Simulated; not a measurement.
# K4P2Hg, r2SCAN: a self-consistent calculation at fixed positions

Program: an electronic-structure code (development build), plane waves with its own PAW datasets. The cell is a crystal's, with a point defect. It was generated, and needn't be a real material.

## Input

Lengths are in Å, energies in eV and positions fractional. Keys for the starting density, mixing and convergence are left out.

```yaml
crystal:
  lattice:
    - [2.782316, 4.887723, 0.040706]
    - [-2.835117, 4.918207, 0.023694]
    - [0.044575, -3.209682, 8.963816]
  atoms:
    - { symbol: K, position: [0.382363, 0.39309, 0.16873] }
    - { symbol: K, position: [0.612001, 0.607071, 0.831964] }
    - { symbol: P, position: [0.006888, 0.994462, 0.002366] }
    - { symbol: Hg, position: [0.087897, 0.091065, 0.262892] }
    - { symbol: P, position: [0.906379, 0.914013, 0.738357] }
    - { symbol: K, position: [0.210025, 0.213585, 0.624138] }
    - { symbol: K, position: [0.788885, 0.796239, 0.373474] }
kpoints:
  mp_grid: { grid: [4, 4, 2], shift: [0.0, 0.5, 0.5] }
magnetization:
  spin_polarized: false
scf:
  occupations: { method: fermi_dirac, width: 0.1178 }
  lower_state_search: "off"
hamiltonian:
  pseudopotentials: { kind: paw }
  xc: r2scan
basis:
  ecutwfc: 500
```

## Result

- Free energy: -21518.0913 eV per cell, -3074.0130 eV per atom (its zero depends on the PAW datasets)
- Energy extrapolated to zero smearing: -21518.0704 eV per cell
- Valence electrons: 66
- k-points at the start of the run: 16
- Spin: not polarised

Electrons near each atom are the smooth valence density's integral over a sphere (radii in Å: K 1.40, P 1.39, Hg 1.40). The spheres may overlap, only waves up to 11 Å⁻¹ are summed, and the values aren't ionic charges.

| Atom | Electrons |
|---|---|
| K 1 | 7.84 |
| K 2 | 7.83 |
| P 3 | 4.44 |
| Hg 4 | 18.75 |
| P 5 | 4.32 |
| K 6 | 7.85 |
| K 7 | 7.84 |

Long-wave Fourier components of the smooth valence density, as its integral over the cell times exp(-iG·r), in electrons:

| h k l | d, Å | Re | Im |
|---|---|---|---|
| 0 0 1 | 8.985 | -0.80 | -14.3 |
| 0 1 0 | 4.819 | 13.3 | -7.11 |
| 1 1 -1 | 4.812 | 14.1 | 6.27 |
| 1 0 0 | 4.784 | 13.6 | -7.03 |
| 1 1 0 | 4.627 | 2.47 | -11.3 |
| 0 1 -1 | 4.601 | 3.05 | 12.0 |
| 1 0 -1 | 4.547 | 3.58 | 11.6 |
| 0 0 2 | 4.492 | -22.9 | 1.83 |
| 0 1 1 | 3.964 | -13.5 | -9.66 |
| 1 0 1 | 3.959 | -13.4 | -10.1 |
| 1 1 -2 | 3.940 | -13.1 | 9.49 |
| 1 1 1 | 3.651 | 8.94 | -4.32 |
| 0 1 -2 | 3.623 | 9.11 | 4.42 |
| 1 0 -2 | 3.585 | 9.23 | 4.41 |

This state isn't known to be the ground state.
